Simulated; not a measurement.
# Fe4Sb4S4, a composed functional: a self-consistent calculation at fixed positions

Program: an electronic-structure code (development build), plane waves with its own PAW datasets. The cell matches entry 1011042 of the Crystallography Open Database, at 0.996 times its volume per atom.

## Input

Lengths are in Å, energies in eV and positions fractional. Keys for the starting density, mixing and convergence are left out.

```yaml
crystal:
  lattice:
    - [6.012223, 0.0, 0.0]
    - [0.0, 5.922339, 0.0]
    - [2.26486, 0.0, 5.569316]
  atoms:
    - { symbol: Fe, position: [0.7, 0.015, 0.3] }
    - { symbol: Fe, position: [0.3, 0.515, 0.2] }
    - { symbol: Fe, position: [0.3, 0.985, 0.7] }
    - { symbol: Fe, position: [0.7, 0.485, 0.8] }
    - { symbol: Sb, position: [0.148, 0.13, 0.132] }
    - { symbol: Sb, position: [0.852, 0.63, 0.368] }
    - { symbol: Sb, position: [0.852, 0.87, 0.868] }
    - { symbol: Sb, position: [0.148, 0.37, 0.632] }
    - { symbol: S, position: [0.645, 0.144, 0.667] }
    - { symbol: S, position: [0.355, 0.644, 0.833] }
    - { symbol: S, position: [0.355, 0.856, 0.333] }
    - { symbol: S, position: [0.645, 0.356, 0.167] }
kpoints:
  mp_grid: { grid: [3, 3, 3], shift: [0.5, 0.5, 0.5] }
magnetization:
  spin_polarized: false
scf:
  occupations: { method: fermi_dirac, width: 0.0732 }
  lower_state_search: "off"
hamiltonian:
  pseudopotentials: { kind: paw }
  xc: { exchange: r2scan, correlation: pbesol }
basis:
  ecutwfc: 500
```

## Result

- Free energy: -47630.8388 eV per cell, -3969.2366 eV per atom (its zero depends on the PAW datasets)
- Energy extrapolated to zero smearing: -47630.8380 eV per cell
- Valence electrons: 148
- k-points at the start of the run: 10
- Spin: not polarised

Electrons near each atom are the smooth valence density's integral over a sphere (radii in Å: Fe 1.40, Sb 1.40, S 1.32). The spheres may overlap, only waves up to 11 Å⁻¹ are summed, and the values aren't ionic charges.

| Atom | Electrons |
|---|---|
| Fe 1 | 16.37 |
| Fe 2 | 16.37 |
| Fe 3 | 16.37 |
| Fe 4 | 16.37 |
| Sb 5 | 13.22 |
| Sb 6 | 13.22 |
| Sb 7 | 13.22 |
| Sb 8 | 13.22 |
| S 9 | 5.62 |
| S 10 | 5.62 |
| S 11 | 5.62 |
| S 12 | 5.62 |

Long-wave Fourier components of the smooth valence density, as its integral over the cell times exp(-iG·r), in electrons:

| h k l | d, Å | Re | Im |
|---|---|---|---|
| 1 0 0 | 5.569 | 0.62 | 0.00 |
| 0 1 1 | 4.057 | -0.72 | 0.00 |
| 0 1 -1 | 4.057 | -0.72 | 0.00 |
| 1 1 0 | 4.057 | -11.4 | 0.00 |
| 1 -1 0 | 4.057 | 11.4 | 0.00 |
| 1 1 1 | 3.815 | 42.8 | 0.00 |
| 1 -1 1 | 3.815 | 42.8 | 0.00 |
| 1 0 2 | 2.980 | -33.9 | 0.00 |
| 0 2 0 | 2.961 | 40.3 | 0.00 |
| 1 1 -1 | 2.920 | -7.05 | 0.00 |
| 1 -1 -1 | 2.920 | -7.05 | 0.00 |
| 0 0 2 | 2.785 | -43.3 | 0.00 |
| 2 0 0 | 2.785 | -47.6 | 0.00 |
| 1 1 2 | 2.662 | -15.1 | 0.00 |

This state isn't known to be the ground state.
